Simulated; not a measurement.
# Li4O8Ga4, r2SCAN: a self-consistent calculation at fixed positions

Program: an electronic-structure code (development build), plane waves with its own PAW datasets. The cell is strained, with displaced atoms. It was generated, and needn't be a real material.

## Input

Lengths are in Å, energies in eV and positions fractional. Keys for the starting density, mixing and convergence are left out.

```yaml
crystal:
  lattice:
    - [5.373689, -0.009729, 0.001143]
    - [-0.011482, 6.349829, -0.016334]
    - [0.00106, -0.01284, 4.939137]
  atoms:
    - { symbol: Li, position: [0.410884, 0.152683, 0.518303] }
    - { symbol: Li, position: [0.595299, 0.851001, 0.029828] }
    - { symbol: Li, position: [0.08185, 0.59861, 0.032789] }
    - { symbol: Li, position: [0.886874, 0.32843, 0.459285] }
    - { symbol: O, position: [0.033124, 0.123542, 0.364387] }
    - { symbol: O, position: [0.963417, 0.882124, 0.851294] }
    - { symbol: O, position: [0.410786, 0.586522, 0.876856] }
    - { symbol: O, position: [0.549051, 0.405352, 0.368271] }
    - { symbol: Ga, position: [0.127457, 0.113277, 0.96158] }
    - { symbol: Ga, position: [0.920675, 0.905707, 0.446334] }
    - { symbol: Ga, position: [0.370786, 0.630477, 0.522168] }
    - { symbol: Ga, position: [0.594265, 0.341599, 0.028106] }
    - { symbol: O, position: [0.409182, 0.159426, 0.892397] }
    - { symbol: O, position: [0.590755, 0.868926, 0.403636] }
    - { symbol: O, position: [0.12405, 0.621731, 0.371214] }
    - { symbol: O, position: [0.909212, 0.401124, 0.871215] }
kpoints:
  mp_grid: { grid: [4, 3, 4], shift: [0.0, 0.0, 0.0] }
magnetization:
  spin_polarized: false
scf:
  occupations: { method: cold, width: 0.2836 }
  lower_state_search: "off"
hamiltonian:
  pseudopotentials: { kind: paw }
  xc: r2scan
basis:
  ecutwfc: 500
```

## Result

- Free energy: -20537.3130 eV per cell, -1283.5821 eV per atom (its zero depends on the PAW datasets)
- Energy extrapolated to zero smearing: -20537.3130 eV per cell
- Valence electrons: 112
- k-points at the start of the run: 26
- Spin: not polarised

Electrons near each atom are the smooth valence density's integral over a sphere (radii in Å: Li 1.40, O 0.95, Ga 1.40). The spheres may overlap, only waves up to 11 Å⁻¹ are summed, and the values aren't ionic charges.

| Atom | Electrons |
|---|---|
| Li 1 | 3.64 |
| Li 2 | 3.32 |
| Li 3 | 4.78 |
| Li 4 | 4.52 |
| O 5 | 6.01 |
| O 6 | 5.74 |
| O 7 | 5.80 |
| O 8 | 5.86 |
| Ga 9 | 13.71 |
| Ga 10 | 13.84 |
| Ga 11 | 14.37 |
| Ga 12 | 13.87 |
| O 13 | 6.10 |
| O 14 | 5.78 |
| O 15 | 6.00 |
| O 16 | 5.68 |

Long-wave Fourier components of the smooth valence density, as the integral over the cell of the density times exp(-iG·r), in electrons:

| h k l | d, Å | Re | Im |
|---|---|---|---|
| 0 1 0 | 6.350 | 0.43 | -3.43 |
| 1 0 0 | 5.374 | 0.65 | -6.12 |
| 0 0 1 | 4.939 | -0.13 | -2.20 |
| 1 -1 0 | 4.109 | 18.4 | -0.15 |
| 1 1 0 | 4.095 | 24.8 | 5.59 |
| 0 1 -1 | 3.908 | -2.63 | -22.9 |
| 0 1 1 | 3.889 | 0.02 | -24.2 |
| 1 0 1 | 3.637 | 3.65 | -0.94 |
| 1 0 -1 | 3.636 | -7.62 | -0.27 |
| 0 2 0 | 3.175 | 2.63 | -1.27 |
| 1 -1 1 | 3.165 | 1.89 | -19.9 |
| 1 1 -1 | 3.157 | -10.7 | -8.14 |
| 1 -1 -1 | 3.153 | -0.66 | -20.1 |
| 1 1 1 | 3.148 | -1.22 | -12.9 |

This state isn't known to be the ground state.
